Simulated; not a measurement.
# CsF6Nb, r2SCAN with spin-orbit coupling: a self-consistent calculation at fixed positions

Program: an electronic-structure code (development build), plane waves with its own PAW datasets. The cell matches entry 1535197 of the Crystallography Open Database, at 1.012 times its volume per atom.

## Input

Lengths are in Å, energies in eV and positions fractional. Keys for the starting density, mixing and convergence are left out.

```yaml
crystal:
  lattice:
    - [3.948637, 2.279748, 2.731487]
    - [-3.948637, 2.279748, 2.731487]
    - [0.0, -4.559496, 2.731487]
  atoms:
    - { symbol: Cs, position: [0.0, 0.0, 0.0] }
    - { symbol: F, position: [0.208, 0.5809, 0.3068] }
    - { symbol: F, position: [0.3068, 0.208, 0.5809] }
    - { symbol: F, position: [0.5809, 0.3068, 0.208] }
    - { symbol: F, position: [0.792, 0.4191, 0.6932] }
    - { symbol: F, position: [0.6932, 0.792, 0.4191] }
    - { symbol: F, position: [0.4191, 0.6932, 0.792] }
    - { symbol: Nb, position: [0.5, 0.5, 0.5], spin: 1, spin_axis: [0.0, -0.85784, 0.51391] }
kpoints:
  mp_grid: { grid: [4, 4, 4], shift: [0.0, 0.0, 0.0] }
magnetization:
  noncollinear: true
  spin_orbit: true
scf:
  occupations: { method: fermi_dirac }
hamiltonian:
  pseudopotentials: { kind: paw_fr }
  xc: r2scan
basis:
  ecutwfc: 500
```

## Result

- Free energy: -15099.5933 eV per cell, -1887.4492 eV per atom (its zero depends on the PAW datasets)
- Energy extrapolated to zero smearing: -15099.5933 eV per cell
- Valence electrons: 64
- k-points at the start of the run: 36
- Spin: spinor wavefunctions, with every site's spin moment under 0.01 μB

Electrons near each atom are the smooth valence density's integral over a sphere (radii in Å: Cs 1.40, F 0.96, Nb 1.40). The spheres may overlap, only waves up to 11 Å⁻¹ are summed, and the values aren't ionic charges.

| Atom | Electrons |
|---|---|
| Cs 1 | 6.68 |
| F 2 | 6.77 |
| F 3 | 6.77 |
| F 4 | 6.77 |
| F 5 | 6.77 |
| F 6 | 6.77 |
| F 7 | 6.77 |
| Nb 8 | 12.53 |

Long-wave Fourier components of the smooth valence density, as its integral over the cell times exp(-iG·r), in electrons:

| h k l | d, Å | Re | Im |
|---|---|---|---|
| 0 0 1 | 5.251 | -16.3 | 0.00 |
| 0 1 0 | 5.251 | -16.3 | 0.00 |
| 1 0 0 | 5.251 | -16.3 | 0.00 |
| 0 1 -1 | 3.949 | 12.4 | 0.00 |
| 1 0 -1 | 3.949 | 12.4 | 0.00 |
| 1 -1 0 | 3.949 | 12.4 | 0.00 |
| 1 1 0 | 3.515 | 11.6 | 0.00 |
| 0 1 1 | 3.515 | 11.6 | 0.00 |
| 1 0 1 | 3.515 | 11.6 | 0.00 |
| 1 1 -1 | 3.156 | -9.24 | 0.00 |
| 1 -1 1 | 3.156 | -9.24 | 0.00 |
| 1 -1 -1 | 3.156 | -9.24 | 0.00 |
| 1 1 1 | 2.732 | 22.3 | 0.00 |
| 0 0 2 | 2.625 | -3.29 | 0.00 |

This state isn't known to be the ground state.
